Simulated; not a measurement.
# V3Mg, a composed functional: a self-consistent calculation at fixed positions

Program: an electronic-structure code (development build), plane waves with its own PAW datasets. The cell is a known structure type with other elements put in, then strained and with its atoms displaced. It was generated, and needn't be a real material.

## Input

Lengths are in Å, energies in eV and positions fractional. Keys for the starting density, mixing and convergence are left out.

```yaml
crystal:
  lattice:
    - [3.939429, 0.013914, -0.006572]
    - [0.013914, 3.943065, 0.004127]
    - [-0.006572, 0.004127, 3.938329]
  atoms:
    - { symbol: V, position: [0.976158, 0.510355, 0.504679] }
    - { symbol: V, position: [0.480526, 0.969822, 0.502295] }
    - { symbol: V, position: [0.423474, 0.465186, 0.004074] }
    - { symbol: Mg, position: [0.9883, 0.996141, 0.003064] }
kpoints:
  mp_grid: { grid: [3, 3, 3], shift: [0, 0, 0] }
magnetization:
  spin_polarized: false
scf:
  occupations: { method: fermi_dirac }
hamiltonian:
  pseudopotentials: { kind: paw }
  xc:
    exchange: pbe
    correlation: pbe
    exx: { coeff: 0.392, omega: 0.228 }
basis:
  ecutwfc: 420
```

## Result

The hybrid ran on the mesh above. Its free energy and density were then corrected to a 5×5×5 mesh, by adding the change that a PBE run showed between the two meshes.

- Free energy: -10652.4067 eV per cell, -2663.1017 eV per atom (its zero depends on the PAW datasets)
- Valence electrons: 49
- k-points at the start of the run: 14
- Spin: not polarised

Electrons near each atom are the smooth valence density's integral over a sphere (radii in Å: V 1.40, Mg 1.40). The spheres may overlap, only waves up to 11 Å⁻¹ are summed, and the values aren't ionic charges.

| Atom | Electrons |
|---|---|
| V 1 | 12.15 |
| V 2 | 12.12 |
| V 3 | 12.15 |
| Mg 4 | 9.50 |

Long-wave Fourier components of the smooth valence density, as its integral over the cell times exp(-iG·r), in electrons:

| h k l | d, Å | Re | Im |
|---|---|---|---|
| 0 1 0 | 3.943 | -1.79 | 0.58 |
| 1 0 0 | 3.939 | -0.75 | -3.76 |
| 0 0 1 | 3.938 | -1.85 | 0.02 |
| 1 1 0 | 2.797 | -2.33 | 2.72 |
| 1 0 -1 | 2.790 | 0.18 | -3.47 |
| 0 1 1 | 2.789 | -0.62 | -3.58 |
| 0 1 -1 | 2.784 | -0.47 | -3.46 |
| 1 0 1 | 2.780 | -0.01 | -3.14 |
| 1 -1 0 | 2.777 | -0.90 | 1.28 |
| 1 1 -1 | 2.281 | 23.4 | 7.80 |
| 1 1 1 | 2.279 | 23.8 | 6.75 |
| 1 -1 -1 | 2.274 | 24.9 | 3.45 |
| 1 -1 1 | 2.265 | 25.0 | 2.33 |
| 0 2 0 | 1.972 | 21.3 | 3.93 |

This state isn't known to be the ground state.
